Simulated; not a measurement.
# Cu2Cl4Ca4O4, PBE +U: a self-consistent calculation at fixed positions

Program: an electronic-structure code (development build), plane waves with its own PAW datasets. The cell matches entry 1550295 of the Crystallography Open Database, at 1.012 times its volume per atom.

## Input

Lengths are in Å, energies in eV and positions fractional. Keys for the starting density, mixing and convergence are left out.

```yaml
crystal:
  lattice:
    - [0.0, 0.0, 15.09211356]
    - [3.88344245, 0.0, 0.0]
    - [0.0, 3.88344245, 0.0]
  atoms:
    - { symbol: Cu, position: [0.0, 0.5, 0.5], spin: 1.0 }
    - { symbol: Cu, position: [0.5, 0.0, 0.0], spin: 1.0 }
    - { symbol: Cl, position: [0.31738, 0.0, 0.0] }
    - { symbol: Cl, position: [0.81738, 0.5, 0.5] }
    - { symbol: Cl, position: [0.18262, 0.5, 0.5] }
    - { symbol: Cl, position: [0.68262, 0.0, 0.0] }
    - { symbol: Ca, position: [0.10434, 0.0, 0.0] }
    - { symbol: Ca, position: [0.60434, 0.5, 0.5] }
    - { symbol: Ca, position: [0.39566, 0.5, 0.5] }
    - { symbol: Ca, position: [0.89566, 0.0, 0.0] }
    - { symbol: O, position: [0.0, 0.0, 0.5] }
    - { symbol: O, position: [0.5, 0.5, 0.0] }
    - { symbol: O, position: [0.0, 0.5, 0.0] }
    - { symbol: O, position: [0.5, 0.0, 0.5] }
kpoints:
  mp_grid: { grid: [2, 5, 5], shift: [0.0, 0.5, 0.5] }
magnetization:
  spin_polarized: true
scf:
  occupations: { method: fermi_dirac }
hamiltonian:
  pseudopotentials: { kind: paw }
  xc: pbe
  hubbard:
    projectors: all-electron-ortho-atomic
    sites: [{ species: Cu, l: d, u: 4.59, j: 0.66 }]
basis:
  ecutwfc: 420
```

## Result

- Free energy: -27122.3615 eV per cell, -1937.3115 eV per atom (its zero depends on the PAW datasets)
- Energy extrapolated to zero smearing: -27122.3325 eV per cell
- Valence electrons: 130
- k-points at the start of the run: 12
- Spin: collinear
- Total spin moment of the cell: about 0.6 μB

Electrons near each atom are the smooth valence density's integral over a sphere (radii in Å: Cu 1.40, Cl 1.28, Ca 1.40, O 0.95). The spheres may overlap, only waves up to 11 Å⁻¹ are summed, and the values aren't ionic charges. The spin moments are the program's own, from other spheres that don't overlap.

| Atom | Electrons | Spin moment, μB |
|---|---|---|
| Cu 1 | 19.23 | 0.20 |
| Cu 2 | 19.23 | 0.20 |
| Cl 3 | 6.25 | 0.01 |
| Cl 4 | 6.25 | 0.01 |
| Cl 5 | 6.25 | 0.01 |
| Cl 6 | 6.25 | 0.01 |
| Ca 7 | 8.44 | 0.00 |
| Ca 8 | 8.44 | 0.00 |
| Ca 9 | 8.44 | 0.00 |
| Ca 10 | 8.44 | 0.00 |
| O 11 | 5.68 | 0.03 |
| O 12 | 5.68 | 0.03 |
| O 13 | 5.68 | 0.03 |
| O 14 | 5.68 | 0.03 |

Long-wave Fourier components of the smooth valence density, as its integral over the cell times exp(-iG·r), in electrons:

| h k l | d, Å | Re | Im |
|---|---|---|---|
| 2 0 0 | 7.546 | 51.6 | 0.00 |
| 4 0 0 | 3.773 | 26.8 | 0.00 |
| 1 0 1 | 3.761 | -18.1 | 0.00 |
| 1 0 -1 | 3.761 | -18.1 | 0.00 |
| 1 1 0 | 3.761 | -18.1 | 0.00 |
| 1 -1 0 | 3.761 | -18.1 | 0.00 |
| 3 0 1 | 3.074 | -24.0 | 0.00 |
| 3 0 -1 | 3.074 | -24.0 | 0.00 |
| 3 1 0 | 3.074 | -24.0 | 0.00 |
| 3 -1 0 | 3.074 | -24.0 | 0.00 |
| 0 1 1 | 2.746 | 43.9 | 0.00 |
| 0 1 -1 | 2.746 | 43.9 | 0.00 |
| 2 1 1 | 2.580 | 8.64 | 0.00 |
| 2 1 -1 | 2.580 | 8.64 | 0.00 |

This state isn't known to be the ground state.
